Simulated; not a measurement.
# O4AsSi, PBE: a self-consistent calculation at fixed positions

Program: an electronic-structure code (development build), plane waves with its own PAW datasets. The cell is a known structure type with other elements put in, then strained and with its atoms displaced. It was generated, and needn't be a real material.

## Input

Lengths are in Å, energies in eV and positions fractional. Keys for the starting density, mixing and convergence are left out.

```yaml
crystal:
  lattice:
    - [0.014149, 4.670952, -0.052391]
    - [4.876817, 0.014149, -0.085087]
    - [2.510397, 2.38252, -3.714736]
  atoms:
    - { symbol: O, position: [0.39455, 0.306864, 0.710617] }
    - { symbol: O, position: [0.735536, 0.109093, 0.239421] }
    - { symbol: O, position: [0.829374, 0.988297, 0.74721] }
    - { symbol: O, position: [0.072821, 0.607674, 0.20946] }
    - { symbol: As, position: [0.984172, 0.001692, 0.026098] }
    - { symbol: Si, position: [0.746665, 0.272472, 0.505744] }
kpoints:
  mp_grid: { grid: [5, 5, 5], shift: [0.5, 0.0, 0.0] }
magnetization:
  spin_polarized: false
scf:
  occupations: { method: fermi_dirac }
  lower_state_search: "off"
hamiltonian:
  pseudopotentials: { kind: paw }
  xc: pbe
basis:
  ecutwfc: 420
```

## Result

- Free energy: -7758.6298 eV per cell, -1293.1050 eV per atom (its zero depends on the PAW datasets)
- Energy extrapolated to zero smearing: -7758.5893 eV per cell
- Valence electrons: 43
- k-points at the start of the run: 63
- Spin: not polarised

Electrons near each atom are the smooth valence density's integral over a sphere (radii in Å: O 0.95, As 1.40, Si 1.40). The spheres may overlap, only waves up to 11 Å⁻¹ are summed, and the values aren't ionic charges.

| Atom | Electrons |
|---|---|
| O 1 | 5.97 |
| O 2 | 6.13 |
| O 3 | 5.92 |
| O 4 | 5.87 |
| As 5 | 16.77 |
| Si 6 | 7.52 |

Long-wave Fourier components of the smooth valence density, as its integral over the cell times exp(-iG·r), in electrons:

| h k l | d, Å | Re | Im |
|---|---|---|---|
| 0 1 1 | 4.119 | 15.4 | 4.92 |
| 0 1 0 | 3.987 | 14.4 | -6.17 |
| 1 0 1 | 3.972 | 14.7 | -7.35 |
| 1 0 0 | 3.893 | 13.7 | 6.87 |
| 0 0 1 | 3.644 | 9.61 | -1.62 |
| 1 1 1 | 3.381 | 8.57 | -0.47 |
| 1 -1 0 | 3.363 | 7.89 | 4.92 |
| 1 1 2 | 2.530 | 11.9 | -14.6 |
| 1 -1 -1 | 2.482 | 6.09 | -8.94 |
| 1 -1 1 | 2.461 | 7.71 | 11.7 |
| 0 2 1 | 2.437 | -0.59 | -4.14 |
| 1 1 0 | 2.430 | 9.89 | 14.6 |
| 2 0 1 | 2.335 | -1.16 | -1.15 |
| 0 1 2 | 2.205 | 3.75 | 1.40 |

This state isn't known to be the ground state.
